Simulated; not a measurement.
# TmB2Co3, PBE: a self-consistent calculation at fixed positions

Program: an electronic-structure code (development build), plane waves with its own PAW datasets. The cell matches entry 1510625 of the Crystallography Open Database, at 1.044 times its volume per atom.

## Input

Lengths are in Å, energies in eV and positions fractional. Keys for the starting density, mixing and convergence are left out.

```yaml
crystal:
  lattice:
    - [2.531197, 4.384158, 0.0]
    - [-2.531197, 4.384158, 0.0]
    - [0.0, 0.0, 3.062185]
  atoms:
    - { symbol: Tm, position: [0.0, 0.0, 0.0] }
    - { symbol: B, position: [0.3333, 0.3334, 0.0] }
    - { symbol: B, position: [0.6666, 0.6667, 0.0] }
    - { symbol: Co, position: [0.5, 0.5, 0.5] }
    - { symbol: Co, position: [0.5, 0.0, 0.5] }
    - { symbol: Co, position: [0.0, 0.5, 0.5] }
kpoints:
  mp_grid: { grid: [4, 4, 6], shift: [0.0, 0.0, 0.5] }
magnetization:
  spin_polarized: false
scf:
  occupations: { method: fermi_dirac }
  lower_state_search: "off"
hamiltonian:
  pseudopotentials: { kind: paw }
  xc: pbe
basis:
  ecutwfc: 420
```

## Result

- Free energy: -28604.0621 eV per cell, -4767.3437 eV per atom (its zero depends on the PAW datasets)
- Energy extrapolated to zero smearing: -28603.8081 eV per cell
- Valence electrons: 80
- k-points at the start of the run: 21
- Spin: not polarised

Electrons near each atom are the smooth valence density's integral over a sphere (radii in Å: Tm 1.40, B 1.15, Co 1.39). The spheres may overlap, only waves up to 11 Å⁻¹ are summed, and the values aren't ionic charges.

| Atom | Electrons |
|---|---|
| Tm 1 | 20.92 |
| B 2 | 2.91 |
| B 3 | 2.91 |
| Co 4 | 17.17 |
| Co 5 | 17.17 |
| Co 6 | 17.17 |

Long-wave Fourier components of the smooth valence density, as its integral over the cell times exp(-iG·r), in electrons:

| h k l | d, Å | Re | Im |
|---|---|---|---|
| 0 1 0 | 4.384 | 2.08 | 0.00 |
| 1 0 0 | 4.384 | 2.08 | 0.00 |
| 1 1 0 | 4.384 | 2.08 | 0.00 |
| 0 0 1 | 3.062 | -19.5 | 0.00 |
| 1 -1 0 | 2.531 | 4.54 | 0.00 |
| 1 2 0 | 2.531 | 4.54 | 0.00 |
| 2 1 0 | 2.531 | 4.54 | 0.00 |
| 0 1 1 | 2.510 | 24.4 | 0.00 |
| 0 1 -1 | 2.510 | 24.4 | 0.00 |
| 1 0 1 | 2.510 | 24.4 | 0.00 |
| 1 0 -1 | 2.510 | 24.4 | 0.00 |
| 1 1 1 | 2.510 | 24.4 | 0.00 |
| 1 1 -1 | 2.510 | 24.4 | 0.00 |
| 0 2 0 | 2.192 | 42.7 | 0.00 |

This state isn't known to be the ground state.
